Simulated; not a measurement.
# Cd6Y2, PBE with spin-orbit coupling: a self-consistent calculation at fixed positions

Program: an electronic-structure code (development build), plane waves with its own PAW datasets. The cell is a known structure type with other elements put in, at an estimated volume. It was generated, and needn't be a real material.

## Input

Lengths are in Å, energies in eV and positions fractional. Keys for the starting density, mixing and convergence are left out.

```yaml
crystal:
  lattice:
    - [6.427194, 0.0, 0.0]
    - [-3.213597, 5.566119, 0.0]
    - [-3.213597, 1.855373, 5.975271]
  atoms:
    - { symbol: Cd, position: [0.07123, 0.58246, 0.24936] }
    - { symbol: Cd, position: [0.41754, 0.23941, 0.24936] }
    - { symbol: Cd, position: [0.76059, 0.92877, 0.24936] }
    - { symbol: Cd, position: [0.92877, 0.41754, 0.75064] }
    - { symbol: Cd, position: [0.58246, 0.76059, 0.75064] }
    - { symbol: Cd, position: [0.23941, 0.07123, 0.75064] }
    - { symbol: "Y", position: [0.16627, 0.83373, 0.49881] }
    - { symbol: "Y", position: [0.83373, 0.16627, 0.50119] }
kpoints:
  mp_grid: { grid: [4, 4, 3], shift: [0.5, 0.5, 0.0] }
magnetization:
  noncollinear: true
  spin_orbit: true
scf:
  occupations: { method: fermi_dirac }
hamiltonian:
  pseudopotentials: { kind: paw_fr }
  xc: pbe
basis:
  ecutwfc: 420
```

## Result

- Free energy: -57233.0709 eV per cell, -7154.1339 eV per atom (its zero depends on the PAW datasets)
- Energy extrapolated to zero smearing: -57232.9945 eV per cell
- Valence electrons: 142
- k-points at the start of the run: 24
- Spin: spinor wavefunctions, with every site's spin moment under 0.01 μB

Electrons near each atom are the smooth valence density's integral over a sphere (radii in Å: Cd 1.40, Y 1.40). The spheres may overlap, only waves up to 11 Å⁻¹ are summed, and the values aren't ionic charges.

| Atom | Electrons |
|---|---|
| Cd 1 | 18.87 |
| Cd 2 | 18.87 |
| Cd 3 | 18.87 |
| Cd 4 | 18.87 |
| Cd 5 | 18.87 |
| Cd 6 | 18.87 |
| Y 7 | 9.46 |
| Y 8 | 9.46 |

Long-wave Fourier components of the smooth valence density, as the integral over the cell of the density times exp(-iG·r), in electrons:

| h k l | d, Å | Re | Im |
|---|---|---|---|
| 0 0 1 | 5.975 | -17.4 | 0.00 |
| 0 1 0 | 5.316 | 11.9 | 0.00 |
| 1 0 0 | 5.316 | 11.9 | 0.00 |
| 1 -1 -1 | 5.316 | 11.8 | 0.00 |
| 1 0 -1 | 4.729 | -10.1 | 0.00 |
| 0 1 1 | 4.729 | -10.1 | 0.00 |
| 1 -1 0 | 4.729 | -10.1 | 0.00 |
| 1 -1 -2 | 3.491 | -4.14 | 0.00 |
| 1 0 1 | 3.491 | -4.12 | 0.00 |
| 0 1 -1 | 3.491 | -4.12 | 0.00 |
| 2 -1 -1 | 3.214 | -30.6 | 0.00 |
| 1 1 0 | 3.214 | -30.6 | 0.00 |
| 1 -2 -1 | 3.214 | -30.6 | 0.00 |
| 0 1 2 | 3.014 | 2.41 | 0.00 |

This state isn't known to be the ground state.
